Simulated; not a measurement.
# Ni, r2SCAN: a self-consistent calculation at fixed positions

Program: an electronic-structure code (development build), plane waves with its own PAW datasets. The system is an isolated atom, molecule or cluster in a periodic box.

## Input

Lengths are in Å, energies in eV and positions fractional. Keys for the starting density, mixing and convergence are left out.

```yaml
crystal:
  lattice:
    - [8.53439, 0.0, 0.0]
    - [0.0, 8.456778, 0.0]
    - [0.0, 0.0, 8.765337]
  atoms:
    - { symbol: Ni, position: [0.5, 0.5, 0.5], spin: 2.0 }
kpoints:
  mp_grid: { grid: [1, 1, 1], shift: [0.0, 0.0, 0.0] }
magnetization:
  spin_polarized: true
scf:
  occupations: { method: fermi_dirac, width: 0.0615 }
hamiltonian:
  pseudopotentials: { kind: paw }
  xc: r2scan
basis:
  ecutwfc: 500
```

## Result

- Free energy: -5840.6500 eV per cell, -5840.6500 eV per atom (its zero depends on the PAW datasets)
- Energy extrapolated to zero smearing: -5840.6490 eV per cell
- Valence electrons: 18
- k-points at the start of the run: 1 (the crystal's symmetry wasn't imposed)
- Spin: collinear
- Total spin moment of the cell: about 2.0 μB

Electrons near each atom are the smooth valence density's integral over a sphere (radii in Å: Ni 1.38). The spheres may overlap, only waves up to 11 Å⁻¹ are summed, and the values aren't ionic charges. The spin moments are the program's own, from other spheres that don't overlap.

| Atom | Electrons | Spin moment, μB |
|---|---|---|
| Ni 1 | 16.70 | 2.00 |

Long-wave Fourier components of the smooth valence density, as its integral over the cell times exp(-iG·r), in electrons:

| h k l | d, Å | Re | Im |
|---|---|---|---|
| 0 0 1 | 8.765 | -17.3 | 0.00 |
| 1 0 0 | 8.534 | -17.2 | 0.00 |
| 0 1 0 | 8.457 | -17.2 | 0.00 |
| 1 0 1 | 6.115 | 16.6 | 0.00 |
| 1 0 -1 | 6.115 | 16.5 | 0.00 |
| 0 1 1 | 6.086 | 16.6 | 0.00 |
| 0 1 -1 | 6.086 | 16.5 | 0.00 |
| 1 1 0 | 6.007 | 16.5 | 0.00 |
| 1 -1 0 | 6.007 | 16.4 | 0.00 |
| 1 1 1 | 4.955 | -16.0 | 0.00 |
| 1 1 -1 | 4.955 | -15.8 | 0.00 |
| 1 -1 1 | 4.955 | -15.9 | 0.00 |
| 1 -1 -1 | 4.955 | -15.9 | 0.00 |
| 0 0 2 | 4.383 | 15.5 | 0.00 |

A later search on this cell and these settings reached a state 2.1 meV per atom lower, so the state above isn't the ground state.
